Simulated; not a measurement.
# PbHgSc3, r2SCAN: a self-consistent calculation at fixed positions

Program: an electronic-structure code (development build), plane waves with its own PAW datasets. The cell is a known structure type with other elements put in, then strained and with its atoms displaced. It was generated, and needn't be a real material.

## Input

Lengths are in Å, energies in eV and positions fractional. Keys for the starting density, mixing and convergence are left out.

```yaml
crystal:
  lattice:
    - [4.899902, -0.076253, 0.057397]
    - [-0.076253, 4.927111, -0.044928]
    - [0.057397, -0.044928, 4.807501]
  atoms:
    - { symbol: Pb, position: [0.503552, 0.502599, 0.49919] }
    - { symbol: Hg, position: [0.008983, 0.990188, 0.000661] }
    - { symbol: Sc, position: [0.000337, 0.508134, 0.494169] }
    - { symbol: Sc, position: [0.514122, 0.986178, 0.495835] }
    - { symbol: Sc, position: [0.497879, 0.50236, 0.006336] }
kpoints:
  mp_grid: { grid: [4, 4, 4], shift: [0.0, 0.0, 0.0] }
magnetization:
  spin_polarized: false
scf:
  occupations: { method: fermi_dirac }
  lower_state_search: "off"
hamiltonian:
  pseudopotentials: { kind: paw }
  xc: r2scan
basis:
  ecutwfc: 500
```

## Result

- Free energy: -32166.2466 eV per cell, -6433.2493 eV per atom (its zero depends on the PAW datasets)
- Energy extrapolated to zero smearing: -32166.1598 eV per cell
- Valence electrons: 67
- k-points at the start of the run: 36
- Spin: not polarised

Electrons near each atom are the smooth valence density's integral over a sphere (radii in Å: Pb 1.40, Hg 1.40, Sc 1.40). The spheres may overlap, only waves up to 11 Å⁻¹ are summed, and the values aren't ionic charges.

| Atom | Electrons |
|---|---|
| Pb 1 | 13.17 |
| Hg 2 | 18.54 |
| Sc 3 | 9.75 |
| Sc 4 | 9.74 |
| Sc 5 | 9.83 |

Long-wave Fourier components of the smooth valence density, as its integral over the cell times exp(-iG·r), in electrons:

| h k l | d, Å | Re | Im |
|---|---|---|---|
| 0 1 0 | 4.925 | -2.90 | 2.54 |
| 1 0 0 | 4.897 | -2.82 | -0.06 |
| 0 0 1 | 4.806 | -2.75 | -1.01 |
| 1 -1 0 | 3.527 | 15.9 | -0.61 |
| 0 1 -1 | 3.471 | 15.6 | -0.51 |
| 1 0 1 | 3.471 | 15.6 | -1.48 |
| 1 1 0 | 3.420 | 15.5 | 0.08 |
| 0 1 1 | 3.409 | 15.5 | 0.19 |
| 1 0 -1 | 3.391 | 15.3 | -1.85 |
| 1 -1 1 | 2.884 | 22.8 | -1.92 |
| 1 -1 -1 | 2.804 | 22.3 | -1.97 |
| 1 1 1 | 2.792 | 22.4 | 0.05 |
| 1 1 -1 | 2.782 | 22.3 | -0.04 |
| 0 2 0 | 2.462 | 31.6 | 1.22 |

This state isn't known to be the ground state.
